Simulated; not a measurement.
# LuGe3, PBE: a self-consistent calculation at fixed positions

Program: an electronic-structure code (development build), plane waves with its own PAW datasets. The cell is a known structure type with other elements put in, then strained and with its atoms displaced. It was generated, and needn't be a real material.

## Input

Lengths are in Å, energies in eV and positions fractional. Keys for the starting density, mixing and convergence are left out.

```yaml
crystal:
  lattice:
    - [4.298119, 0.094525, 0.032656]
    - [0.094525, 4.237878, 0.06405]
    - [0.032656, 0.06405, 4.251995]
  atoms:
    - { symbol: Lu, position: [0.034041, 0.991929, 0.982472] }
    - { symbol: Ge, position: [0.05496, 0.52836, 0.516283] }
    - { symbol: Ge, position: [0.551827, 0.058406, 0.486951] }
    - { symbol: Ge, position: [0.455991, 0.513431, 0.997846] }
kpoints:
  mp_grid: { grid: [4, 4, 4], shift: [0.0, 0.0, 0.0] }
magnetization:
  spin_polarized: false
scf:
  occupations: { method: fermi_dirac }
  lower_state_search: "off"
hamiltonian:
  pseudopotentials: { kind: paw }
  xc: pbe
basis:
  ecutwfc: 420
```

## Result

- Free energy: -27618.1624 eV per cell, -6904.5406 eV per atom (its zero depends on the PAW datasets)
- Energy extrapolated to zero smearing: -27618.1268 eV per cell
- Valence electrons: 67
- k-points at the start of the run: 36
- Spin: not polarised

Electrons near each atom are the smooth valence density's integral over a sphere (radii in Å: Lu 1.40, Ge 1.40). The spheres may overlap, only waves up to 11 Å⁻¹ are summed, and the values aren't ionic charges.

| Atom | Electrons |
|---|---|
| Lu 1 | 23.00 |
| Ge 2 | 12.93 |
| Ge 3 | 12.87 |
| Ge 4 | 12.97 |

Long-wave Fourier components of the smooth valence density, as its integral over the cell times exp(-iG·r), in electrons:

| h k l | d, Å | Re | Im |
|---|---|---|---|
| 1 0 0 | 4.295 | 8.80 | -7.64 |
| 0 0 1 | 4.250 | 8.85 | 2.62 |
| 0 1 0 | 4.233 | 8.30 | -0.04 |
| 1 1 0 | 3.083 | 10.8 | 10.2 |
| 0 1 1 | 3.045 | 7.35 | 3.53 |
| 1 0 1 | 3.043 | 8.50 | -2.73 |
| 1 0 -1 | 3.000 | 6.35 | -9.53 |
| 0 1 -1 | 2.956 | 8.32 | 3.37 |
| 1 -1 0 | 2.951 | 6.26 | 0.12 |
| 1 1 1 | 2.534 | 38.0 | -9.11 |
| 1 1 -1 | 2.459 | 36.7 | -12.0 |
| 1 -1 -1 | 2.436 | 38.6 | -3.46 |
| 1 -1 1 | 2.412 | 38.8 | -0.40 |
| 2 0 0 | 2.147 | 30.8 | -11.1 |

This state isn't known to be the ground state.
